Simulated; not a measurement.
# Se4Nb2Na2, PBE: a self-consistent calculation at fixed positions

Program: an electronic-structure code (development build), plane waves with its own PAW datasets. The cell matches entry 1538426 of the Crystallography Open Database, at 0.965 times its volume per atom.

## Input

Lengths are in Å, energies in eV and positions fractional. Keys for the starting density, mixing and convergence are left out.

```yaml
crystal:
  lattice:
    - [3.43483426, 0.0, 0.0]
    - [-1.71741713, 2.97464947, 0.0]
    - [0.0, 0.0, 15.18402279]
  atoms:
    - { symbol: Se, position: [0.3333, 0.6667, 0.141] }
    - { symbol: Se, position: [0.6666, 0.3333, 0.641] }
    - { symbol: Se, position: [0.3333, 0.6667, 0.359] }
    - { symbol: Se, position: [0.6667, 0.3334, 0.859] }
    - { symbol: Nb, position: [0.0, 0.0, 0.25], spin: 1, spin_axis: [0.69676, -0.68599, -0.20963] }
    - { symbol: Nb, position: [0.0, 0.0, 0.75], spin: 1, spin_axis: [-0.1827, 0.94232, -0.28044] }
    - { symbol: Na, position: [0.0, 0.0, 0.0] }
    - { symbol: Na, position: [0.0, 0.0, 0.5] }
kpoints:
  mp_grid: { grid: [6, 6, 2], shift: [0.0, 0.0, 0.5] }
magnetization:
  noncollinear: true
  spin_orbit: false
scf:
  occupations: { method: cold, width: 0.0324 }
hamiltonian:
  pseudopotentials: { kind: paw }
  xc: pbe
basis:
  ecutwfc: 420
```

## Result

- Free energy: -33961.6078 eV per cell, -4245.2010 eV per atom (its zero depends on the PAW datasets)
- Energy extrapolated to zero smearing: -33961.6078 eV per cell
- Valence electrons: 108
- k-points at the start of the run: 21
- Spin: spinor wavefunctions, with every site's spin moment under 0.01 μB

Electrons near each atom are the smooth valence density's integral over a sphere (radii in Å: Se 1.40, Nb 1.40, Na 1.40). The spheres may overlap, only waves up to 11 Å⁻¹ are summed, and the values aren't ionic charges.

| Atom | Electrons |
|---|---|
| Se 1 | 15.26 |
| Se 2 | 15.26 |
| Se 3 | 15.26 |
| Se 4 | 15.26 |
| Nb 5 | 11.52 |
| Nb 6 | 11.52 |
| Na 7 | 8.31 |
| Na 8 | 8.31 |

Long-wave Fourier components of the smooth valence density, as the integral over the cell of the density times exp(-iG·r), in electrons:

| h k l | d, Å | Re | Im |
|---|---|---|---|
| 0 0 2 | 7.592 | -18.4 | 0.00 |
| 0 0 4 | 3.796 | -14.6 | 0.00 |
| 1 -1 0 | 2.975 | 4.99 | -0.01 |
| 0 1 0 | 2.975 | 5.00 | 0.00 |
| 1 0 0 | 2.975 | 5.00 | 0.00 |
| 1 -1 1 | 2.919 | 28.7 | 0.01 |
| 1 -1 -1 | 2.919 | -28.7 | -0.01 |
| 0 1 1 | 2.919 | 28.7 | 0.00 |
| 0 1 -1 | 2.919 | -28.7 | 0.01 |
| 1 0 1 | 2.919 | -28.7 | 0.00 |
| 1 0 -1 | 2.919 | 28.7 | 0.01 |
| 1 -1 2 | 2.770 | 4.68 | 0.00 |
| 1 -1 -2 | 2.770 | 4.68 | 0.00 |
| 0 1 2 | 2.770 | 4.67 | -0.01 |

This state isn't known to be the ground state.
